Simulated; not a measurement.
# Ba2Y2Te6Bi2, r2SCAN: a self-consistent calculation at fixed positions

Program: an electronic-structure code (development build), plane waves with its own PAW datasets. The cell is a crystal's, with a point defect. It was generated, and needn't be a real material.

## Input

Lengths are in Å, energies in eV and positions fractional. Keys for the starting density, mixing and convergence are left out.

```yaml
crystal:
  lattice:
    - [4.41485, 0.047853, 0.001115]
    - [2.128036, -6.885918, 0.047689]
    - [-0.002823, 0.071928, -11.790952]
  atoms:
    - { symbol: Ba, position: [0.768352, 0.488923, 0.760337] }
    - { symbol: Ba, position: [0.252463, 0.515881, 0.272368] }
    - { symbol: "Y", position: [0.961285, 0.994391, 0.999854] }
    - { symbol: "Y", position: [0.990654, 0.017685, 0.486928] }
    - { symbol: Te, position: [0.474667, 0.098611, 0.74258] }
    - { symbol: Bi, position: [0.539775, 0.92983, 0.247708] }
    - { symbol: Te, position: [0.343691, 0.239162, 0.948976] }
    - { symbol: Te, position: [0.642925, 0.74969, 0.452018] }
    - { symbol: Te, position: [0.647343, 0.720029, 0.056382] }
    - { symbol: Te, position: [0.351976, 0.294913, 0.564611] }
    - { symbol: Bi, position: [0.043691, 0.86298, 0.752634] }
    - { symbol: Te, position: [0.875941, 0.142937, 0.25797] }
kpoints:
  mp_grid: { grid: [4, 3, 2], shift: [0.0, 0.0, 0.0] }
magnetization:
  spin_polarized: false
scf:
  occupations: { method: fermi_dirac, width: 0.0845 }
  lower_state_search: "off"
hamiltonian:
  pseudopotentials: { kind: paw }
  xc: r2scan
basis:
  ecutwfc: 500
```

## Result

- Free energy: -86442.6923 eV per cell, -7203.5577 eV per atom (its zero depends on the PAW datasets)
- Energy extrapolated to zero smearing: -86442.6046 eV per cell
- Valence electrons: 168
- k-points at the start of the run: 14
- Spin: not polarised

Electrons near each atom are the smooth valence density's integral over a sphere (radii in Å: Ba 1.40, Y 1.40, Te 1.40, Bi 1.40). The spheres may overlap, only waves up to 11 Å⁻¹ are summed, and the values aren't ionic charges.

| Atom | Electrons |
|---|---|
| Ba 1 | 7.41 |
| Ba 2 | 7.40 |
| Y 3 | 9.00 |
| Y 4 | 8.98 |
| Te 5 | 14.48 |
| Bi 6 | 13.30 |
| Te 7 | 14.40 |
| Te 8 | 14.36 |
| Te 9 | 14.35 |
| Te 10 | 14.38 |
| Bi 11 | 13.17 |
| Te 12 | 14.55 |

Long-wave Fourier components of the smooth valence density, as its integral over the cell times exp(-iG·r), in electrons:

| h k l | d, Å | Re | Im |
|---|---|---|---|
| 0 0 1 | 11.790 | -1.48 | 0.29 |
| 0 1 0 | 6.908 | 37.7 | -3.97 |
| 0 1 -1 | 5.994 | -10.5 | 2.54 |
| 0 1 1 | 5.927 | 14.4 | -0.69 |
| 0 0 2 | 5.895 | -6.51 | 1.68 |
| 0 1 -2 | 4.513 | -11.8 | 1.12 |
| 0 1 2 | 4.456 | -12.1 | 7.53 |
| 1 0 0 | 4.232 | -16.9 | 7.82 |
| 1 1 0 | 4.178 | -20.7 | 8.46 |
| 1 0 1 | 3.987 | 18.3 | 1.51 |
| 1 0 -1 | 3.979 | -17.1 | 1.30 |
| 1 1 -1 | 3.943 | 12.3 | 2.09 |
| 1 1 1 | 3.932 | -16.7 | -8.17 |
| 0 0 3 | 3.930 | 4.82 | -0.89 |

This state isn't known to be the ground state.
